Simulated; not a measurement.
# Ca2CdTe2O6, PBE: a self-consistent calculation at fixed positions

Program: an electronic-structure code (development build), plane waves with its own PAW datasets. The cell is a known structure type with other elements put in, then strained and with its atoms displaced. It was generated, and needn't be a real material.

## Input

Lengths are in Å, energies in eV and positions fractional. Keys for the starting density, mixing and convergence are left out.

```yaml
crystal:
  lattice:
    - [5.696497, 0.118571, 0.070927]
    - [-2.745563, 4.853011, -0.047267]
    - [0.010172, -3.289971, 6.229128]
  atoms:
    - { symbol: Ca, position: [0.823613, 0.601554, 0.400118] }
    - { symbol: Ca, position: [0.189033, 0.416997, 0.59459] }
    - { symbol: Cd, position: [0.029194, 0.992782, 0.006709] }
    - { symbol: Te, position: [0.651288, 0.233645, 0.873374] }
    - { symbol: Te, position: [0.390046, 0.757432, 0.1339] }
    - { symbol: O, position: [0.736318, 0.998827, 0.732344] }
    - { symbol: O, position: [0.761681, 0.481772, 0.787497] }
    - { symbol: O, position: [0.288397, 0.015737, 0.754273] }
    - { symbol: O, position: [0.259334, 0.968603, 0.223784] }
    - { symbol: O, position: [0.725427, 0.991354, 0.259449] }
    - { symbol: O, position: [0.247826, 0.482724, 0.243476] }
kpoints:
  mp_grid: { grid: [4, 4, 3], shift: [0.5, 0.5, 0.5] }
magnetization:
  spin_polarized: false
scf:
  occupations: { method: fermi_dirac }
  lower_state_search: "off"
hamiltonian:
  pseudopotentials: { kind: paw }
  xc: pbe
basis:
  ecutwfc: 420
```

## Result

- Free energy: -29242.1653 eV per cell, -2658.3787 eV per atom (its zero depends on the PAW datasets)
- Energy extrapolated to zero smearing: -29242.0809 eV per cell
- Valence electrons: 108
- k-points at the start of the run: 24
- Spin: not polarised

Electrons near each atom are the smooth valence density's integral over a sphere (radii in Å: Ca 1.40, Cd 1.40, Te 1.40, O 0.95). The spheres may overlap, only waves up to 11 Å⁻¹ are summed, and the values aren't ionic charges.

| Atom | Electrons |
|---|---|
| Ca 1 | 8.34 |
| Ca 2 | 8.34 |
| Cd 3 | 18.83 |
| Te 4 | 17.05 |
| Te 5 | 16.41 |
| O 6 | 6.10 |
| O 7 | 6.06 |
| O 8 | 5.79 |
| O 9 | 6.08 |
| O 10 | 5.90 |
| O 11 | 5.76 |

Long-wave Fourier components of the smooth valence density, as its integral over the cell times exp(-iG·r), in electrons:

| h k l | d, Å | Re | Im |
|---|---|---|---|
| 0 0 1 | 6.220 | 24.8 | -1.48 |
| 1 0 0 | 4.867 | 3.42 | -1.03 |
| 0 1 -1 | 4.754 | 2.28 | -0.23 |
| 1 -1 0 | 4.655 | -3.99 | -0.40 |
| 1 0 -1 | 4.383 | 15.9 | -2.33 |
| 1 -1 1 | 4.337 | 14.0 | -8.00 |
| 0 1 0 | 4.334 | 16.4 | 1.14 |
| 1 0 1 | 3.449 | -13.3 | -1.28 |
| 0 1 -2 | 3.391 | -13.3 | 3.97 |
| 1 -1 -1 | 3.318 | -10.0 | -1.88 |
| 0 0 2 | 3.110 | -10.1 | -0.98 |
| 1 -1 2 | 2.990 | 40.0 | -6.79 |
| 1 0 -2 | 2.967 | 43.3 | -3.22 |
| 0 1 1 | 2.963 | 38.7 | -0.13 |

This state isn't known to be the ground state.
